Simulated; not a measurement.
# SnTl, a composed functional: a self-consistent calculation at fixed positions

Program: an electronic-structure code (development build), plane waves with its own PAW datasets. The cell is a known structure type with other elements put in, then strained and with its atoms displaced. It was generated, and needn't be a real material.

## Input

Lengths are in Å, energies in eV and positions fractional. Keys for the starting density, mixing and convergence are left out.

```yaml
crystal:
  lattice:
    - [0.065649, 2.929989, 2.975112]
    - [3.035313, 0.037029, 3.003732]
    - [3.081426, 3.004722, -0.009084]
  atoms:
    - { symbol: Sn, position: [0.959731, 0.907915, 0.033981] }
    - { symbol: Tl, position: [0.5735, 0.46283, 0.445773] }
kpoints:
  mp_grid: { grid: [5, 5, 5], shift: [0.5, 0.5, 0.0] }
magnetization:
  spin_polarized: false
scf:
  occupations: { method: fermi_dirac }
  lower_state_search: "off"
hamiltonian:
  pseudopotentials: { kind: paw }
  xc:
    exchange: { pbe: { weight: 1.0, kappa: 1.081, mu: 0.2622 } }
    correlation: lyp
basis:
  ecutwfc: 420
```

## Result

- Free energy: -17569.7078 eV per cell, -8784.8539 eV per atom (its zero depends on the PAW datasets)
- Energy extrapolated to zero smearing: -17569.6788 eV per cell
- Valence electrons: 27
- k-points at the start of the run: 63
- Spin: not polarised

Electrons near each atom are the smooth valence density's integral over a sphere (radii in Å: Sn 1.40, Tl 1.40). The spheres may overlap, only waves up to 11 Å⁻¹ are summed, and the values aren't ionic charges.

| Atom | Electrons |
|---|---|
| Sn 1 | 12.38 |
| Tl 2 | 11.51 |

Long-wave Fourier components of the smooth valence density, as its integral over the cell times exp(-iG·r), in electrons:

| h k l | d, Å | Re | Im |
|---|---|---|---|
| 0 0 1 | 3.502 | 1.43 | -4.62 |
| 1 1 1 | 3.486 | -0.46 | 4.41 |
| 0 1 0 | 3.430 | -0.07 | 3.12 |
| 1 0 0 | 3.386 | 1.72 | 5.72 |
| 0 1 1 | 3.024 | 13.5 | 6.71 |
| 1 1 0 | 2.994 | 12.2 | 4.43 |
| 1 0 1 | 2.947 | 14.7 | -0.50 |
| 1 1 2 | 2.151 | 9.14 | 4.14 |
| 1 2 1 | 2.135 | 6.06 | 6.68 |
| 1 0 -1 | 2.120 | 7.93 | -0.51 |
| 0 1 -1 | 2.114 | 8.05 | 3.51 |
| 2 1 1 | 2.087 | 7.37 | 2.80 |
| 1 -1 0 | 2.072 | 8.27 | -4.33 |
| 1 2 2 | 1.838 | 0.07 | 1.87 |

This state isn't known to be the ground state.
